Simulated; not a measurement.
# Zn2V4O8, a composed functional: a self-consistent calculation at fixed positions

Program: an electronic-structure code (development build), plane waves with its own PAW datasets. The cell matches entry 9012331 of the Crystallography Open Database, at 0.987 times its volume per atom.

## Input

Lengths are in Å, energies in eV and positions fractional. Keys for the starting density, mixing and convergence are left out.

```yaml
crystal:
  lattice:
    - [0.0, 4.185561, 4.185561]
    - [4.185561, 0.0, 4.185561]
    - [4.185561, 4.185561, 0.0]
  atoms:
    - { symbol: Zn, position: [0.0, 0.0, 0.0] }
    - { symbol: Zn, position: [0.25, 0.25, 0.25] }
    - { symbol: V, position: [0.625, 0.625, 0.625] }
    - { symbol: V, position: [0.125, 0.625, 0.625] }
    - { symbol: V, position: [0.625, 0.625, 0.125] }
    - { symbol: V, position: [0.625, 0.125, 0.625] }
    - { symbol: O, position: [0.385, 0.385, 0.385] }
    - { symbol: O, position: [0.405, 0.865, 0.865] }
    - { symbol: O, position: [0.385, 0.385, 0.845] }
    - { symbol: O, position: [0.865, 0.405, 0.865] }
    - { symbol: O, position: [0.845, 0.385, 0.385] }
    - { symbol: O, position: [0.865, 0.865, 0.865] }
    - { symbol: O, position: [0.385, 0.845, 0.385] }
    - { symbol: O, position: [0.865, 0.865, 0.405] }
kpoints:
  mp_grid: { grid: [4, 4, 4], shift: [0.0, 0.0, 0.0] }
magnetization:
  spin_polarized: false
scf:
  occupations: { method: methfessel_paxton, width: 0.0902 }
  lower_state_search: "off"
hamiltonian:
  pseudopotentials: { kind: paw }
  xc: { exchange: rpw86, correlation: pbe }
basis:
  ecutwfc: 420
```

## Result

- Free energy: -23028.0931 eV per cell, -1644.8638 eV per atom (its zero depends on the PAW datasets)
- Energy extrapolated to zero smearing: -23028.0919 eV per cell
- Valence electrons: 124
- k-points at the start of the run: 8
- Spin: not polarised

Electrons near each atom are the smooth valence density's integral over a sphere (radii in Å: Zn 1.40, V 1.40, O 0.95). The spheres may overlap, only waves up to 11 Å⁻¹ are summed, and the values aren't ionic charges.

| Atom | Electrons |
|---|---|
| Zn 1 | 11.82 |
| Zn 2 | 11.82 |
| V 3 | 12.87 |
| V 4 | 12.87 |
| V 5 | 12.87 |
| V 6 | 12.87 |
| O 7 | 5.77 |
| O 8 | 5.77 |
| O 9 | 5.77 |
| O 10 | 5.77 |
| O 11 | 5.77 |
| O 12 | 5.77 |
| O 13 | 5.77 |
| O 14 | 5.77 |

Long-wave Fourier components of the smooth valence density, as its integral over the cell times exp(-iG·r), in electrons:

| h k l | d, Å | Re | Im |
|---|---|---|---|
| 0 0 1 | 4.833 | -7.67 | 7.67 |
| 0 1 0 | 4.833 | -7.67 | 7.67 |
| 1 0 0 | 4.833 | -7.67 | 7.67 |
| 1 1 1 | 4.833 | -7.67 | -7.67 |
| 0 1 -1 | 2.960 | 17.2 | 0.00 |
| 1 0 -1 | 2.960 | 17.2 | 0.00 |
| 1 1 2 | 2.960 | 17.2 | 0.00 |
| 1 2 1 | 2.960 | 17.2 | 0.00 |
| 1 -1 0 | 2.960 | 17.2 | 0.00 |
| 2 1 1 | 2.960 | 17.2 | 0.00 |
| 0 1 2 | 2.524 | 17.2 | 17.2 |
| 0 2 1 | 2.524 | 17.2 | 17.2 |
| 1 0 2 | 2.524 | 17.2 | 17.2 |
| 1 1 -1 | 2.524 | 17.2 | -17.2 |

This state isn't known to be the ground state.
